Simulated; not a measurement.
# Sn2Tl2Cd2, r2SCANh: a self-consistent calculation at fixed positions

Program: an electronic-structure code (development build), plane waves with its own PAW datasets. The cell is a known structure type with other elements put in, then strained and with its atoms displaced. It was generated, and needn't be a real material.

## Input

Lengths are in Å, energies in eV and positions fractional. Keys for the starting density, mixing and convergence are left out.

```yaml
crystal:
  lattice:
    - [2.375717, 4.083213, -0.00085]
    - [-2.326931, 4.055046, -0.036349]
    - [0.074358, -0.044988, 9.742828]
  atoms:
    - { symbol: Sn, position: [0.321781, 0.328545, 0.233516] }
    - { symbol: Sn, position: [0.699091, 0.668475, 0.732399] }
    - { symbol: Tl, position: [0.972432, 0.986092, 0.007797] }
    - { symbol: Tl, position: [0.955762, 0.030189, 0.513336] }
    - { symbol: Cd, position: [0.359918, 0.323342, 0.77384] }
    - { symbol: Cd, position: [0.641091, 0.714209, 0.25283] }
kpoints:
  mp_grid: { grid: [3, 3, 1], shift: [0, 0, 0] }
magnetization:
  spin_polarized: false
scf:
  occupations: { method: fermi_dirac, width: 0.0525 }
hamiltonian:
  pseudopotentials: { kind: paw }
  xc: r2scanh
basis:
  ecutwfc: 500
```

## Result

The hybrid ran on the mesh above. Its free energy and density were then corrected to a 5×5×2 mesh, by adding the change that an r2SCAN run showed between the two meshes.

- Free energy: -51526.9584 eV per cell, -8587.8264 eV per atom (its zero depends on the PAW datasets)
- Valence electrons: 94
- k-points at the start of the run: 5
- Spin: not polarised

Electrons near each atom are the smooth valence density's integral over a sphere (radii in Å: Sn 1.40, Tl 1.40, Cd 1.40). The spheres may overlap, only waves up to 11 Å⁻¹ are summed, and the values aren't ionic charges.

| Atom | Electrons |
|---|---|
| Sn 1 | 12.29 |
| Sn 2 | 12.26 |
| Tl 3 | 11.18 |
| Tl 4 | 11.17 |
| Cd 5 | 18.81 |
| Cd 6 | 18.85 |

Long-wave Fourier components of the smooth valence density, as its integral over the cell times exp(-iG·r), in electrons:

| h k l | d, Å | Re | Im |
|---|---|---|---|
| 0 0 1 | 9.742 | 2.45 | 0.19 |
| 0 0 2 | 4.871 | -35.1 | -1.74 |
| 1 0 0 | 4.093 | -10.2 | 4.55 |
| 1 1 0 | 4.069 | -11.3 | 5.78 |
| 0 1 0 | 4.050 | -2.61 | 0.26 |
| 1 0 1 | 3.785 | 4.42 | -3.27 |
| 1 1 -1 | 3.767 | 10.1 | 2.63 |
| 0 1 -1 | 3.764 | -12.6 | 1.42 |
| 1 0 -1 | 3.762 | -6.78 | -6.22 |
| 1 1 1 | 3.742 | -11.8 | 8.02 |
| 0 1 1 | 3.716 | 11.0 | -4.94 |
| 0 0 3 | 3.247 | -5.08 | 2.20 |
| 1 0 2 | 3.147 | 40.9 | -1.11 |
| 0 1 -2 | 3.142 | 28.0 | -0.19 |

This state isn't known to be the ground state.
